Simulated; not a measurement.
# O2Br2Bi2, a composed functional: a self-consistent calculation at fixed positions

Program: an electronic-structure code (development build), plane waves with its own PAW datasets. The cell matches entry 1539092 of the Crystallography Open Database, at 1.033 times its volume per atom.

## Input

Lengths are in Å, energies in eV and positions fractional. Keys for the starting density, mixing and convergence are left out.

```yaml
crystal:
  lattice:
    - [3.96553, 0.0, 0.0]
    - [0.0, 3.96553, 0.0]
    - [0.0, 0.0, 8.179727]
  atoms:
    - { symbol: O, position: [0.0, 0.0, 0.0] }
    - { symbol: O, position: [0.5, 0.5, 0.0] }
    - { symbol: Br, position: [0.0, 0.5, 0.653] }
    - { symbol: Br, position: [0.5, 0.0, 0.347] }
    - { symbol: Bi, position: [0.0, 0.5, 0.154] }
    - { symbol: Bi, position: [0.5, 0.0, 0.846] }
kpoints:
  mp_grid: { grid: [5, 5, 3], shift: [0.0, 0.0, 0.5] }
magnetization:
  spin_polarized: false
scf:
  occupations: { method: fermi_dirac, width: 0.0124 }
  lower_state_search: "off"
hamiltonian:
  pseudopotentials: { kind: paw }
  xc: { exchange: b88, correlation: pbe }
basis:
  ecutwfc: 420
```

## Result

- Free energy: -31610.8359 eV per cell, -5268.4726 eV per atom (its zero depends on the PAW datasets)
- Energy extrapolated to zero smearing: -31610.8359 eV per cell
- Valence electrons: 56
- k-points at the start of the run: 12
- Spin: not polarised

Electrons near each atom are the smooth valence density's integral over a sphere (radii in Å: O 0.95, Br 1.40, Bi 1.40). The spheres may overlap, only waves up to 11 Å⁻¹ are summed, and the values aren't ionic charges.

| Atom | Electrons |
|---|---|
| O 1 | 5.63 |
| O 2 | 5.63 |
| Br 3 | 6.06 |
| Br 4 | 6.06 |
| Bi 5 | 12.57 |
| Bi 6 | 12.57 |

Long-wave Fourier components of the smooth valence density, as its integral over the cell times exp(-iG·r), in electrons:

| h k l | d, Å | Re | Im |
|---|---|---|---|
| 0 0 1 | 8.180 | 19.6 | 0.00 |
| 0 0 2 | 4.090 | 0.06 | 0.00 |
| 0 1 1 | 3.568 | 0.00 | 8.86 |
| 0 1 -1 | 3.568 | 0.00 | -8.86 |
| 1 0 1 | 3.568 | 0.00 | -8.86 |
| 1 0 -1 | 3.568 | 0.00 | 8.86 |
| 0 1 2 | 2.847 | 0.00 | 18.7 |
| 0 1 -2 | 2.847 | 0.00 | -18.7 |
| 1 0 2 | 2.847 | 0.00 | -18.7 |
| 1 0 -2 | 2.847 | 0.00 | 18.7 |
| 1 1 0 | 2.804 | -10.9 | 0.00 |
| 1 -1 0 | 2.804 | -10.9 | 0.00 |
| 0 0 3 | 2.727 | -0.85 | 0.00 |
| 1 1 1 | 2.652 | 3.01 | 0.00 |

This state isn't known to be the ground state.
